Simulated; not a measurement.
# CrKP2S7, a composed functional: a self-consistent calculation at fixed positions

Program: an electronic-structure code (development build), plane waves with its own PAW datasets. The cell is strained, with displaced atoms. It was generated, and needn't be a real material.

## Input

Lengths are in Å, energies in eV and positions fractional. Keys for the starting density, mixing and convergence are left out.

```yaml
crystal:
  lattice:
    - [4.355828, 5.029317, 0.167597]
    - [4.072182, -4.777341, 0.048284]
    - [0.708223, -0.051821, -6.403091]
  atoms:
    - { symbol: Cr, position: [0.498205, 0.492276, 0.982272] }
    - { symbol: K, position: [0.120126, 0.910502, 0.491005] }
    - { symbol: P, position: [0.041026, 0.367998, 0.914901] }
    - { symbol: P, position: [0.648642, 0.959733, 0.065676] }
    - { symbol: S, position: [0.809405, 0.475379, 0.789878] }
    - { symbol: S, position: [0.518425, 0.168163, 0.238145] }
    - { symbol: S, position: [0.481587, 0.844556, 0.834673] }
    - { symbol: S, position: [0.141447, 0.492004, 0.2019] }
    - { symbol: S, position: [0.304734, 0.354601, 0.695418] }
    - { symbol: S, position: [0.655841, 0.708703, 0.276601] }
    - { symbol: S, position: [0.971651, 0.025106, 0.999779] }
kpoints:
  mp_grid: { grid: [3, 3, 3], shift: [0.0, 0.0, 0.5] }
magnetization:
  spin_polarized: false
scf:
  occupations: { method: fermi_dirac }
  lower_state_search: "off"
hamiltonian:
  pseudopotentials: { kind: paw }
  xc: { exchange: r2scan, correlation: pbe }
basis:
  ecutwfc: 500
```

## Result

- Free energy: -12788.9204 eV per cell, -1162.6291 eV per atom (its zero depends on the PAW datasets)
- Energy extrapolated to zero smearing: -12788.7930 eV per cell
- Valence electrons: 75
- k-points at the start of the run: 14
- Spin: not polarised

Electrons near each atom are the smooth valence density's integral over a sphere (radii in Å: Cr 1.40, K 1.40, P 1.39, S 1.32). The spheres may overlap, only waves up to 11 Å⁻¹ are summed, and the values aren't ionic charges.

| Atom | Electrons |
|---|---|
| Cr 1 | 13.16 |
| K 2 | 7.81 |
| P 3 | 5.25 |
| P 4 | 5.59 |
| S 5 | 5.58 |
| S 6 | 5.45 |
| S 7 | 5.53 |
| S 8 | 5.31 |
| S 9 | 5.30 |
| S 10 | 5.48 |
| S 11 | 5.48 |

Long-wave Fourier components of the smooth valence density, as its integral over the cell times exp(-iG·r), in electrons:

| h k l | d, Å | Re | Im |
|---|---|---|---|
| 1 0 0 | 6.571 | -10.2 | -2.11 |
| 0 0 1 | 6.418 | 19.9 | 0.41 |
| 0 1 0 | 6.188 | -9.07 | 0.47 |
| 1 -1 0 | 4.896 | 12.8 | 2.50 |
| 1 0 1 | 4.716 | -9.36 | 8.50 |
| 0 1 1 | 4.636 | -9.22 | -9.41 |
| 1 0 -1 | 4.476 | -13.8 | 5.96 |
| 0 1 -1 | 4.293 | -14.2 | 0.90 |
| 1 1 0 | 4.195 | 5.02 | -0.78 |
| 1 -1 -1 | 3.935 | 6.32 | 10.3 |
| 1 -1 1 | 3.852 | 6.64 | 12.4 |
| 1 1 1 | 3.657 | 11.2 | 2.65 |
| 1 1 -1 | 3.381 | -2.52 | -2.14 |
| 2 0 0 | 3.285 | 13.6 | -8.64 |

This state isn't known to be the ground state.
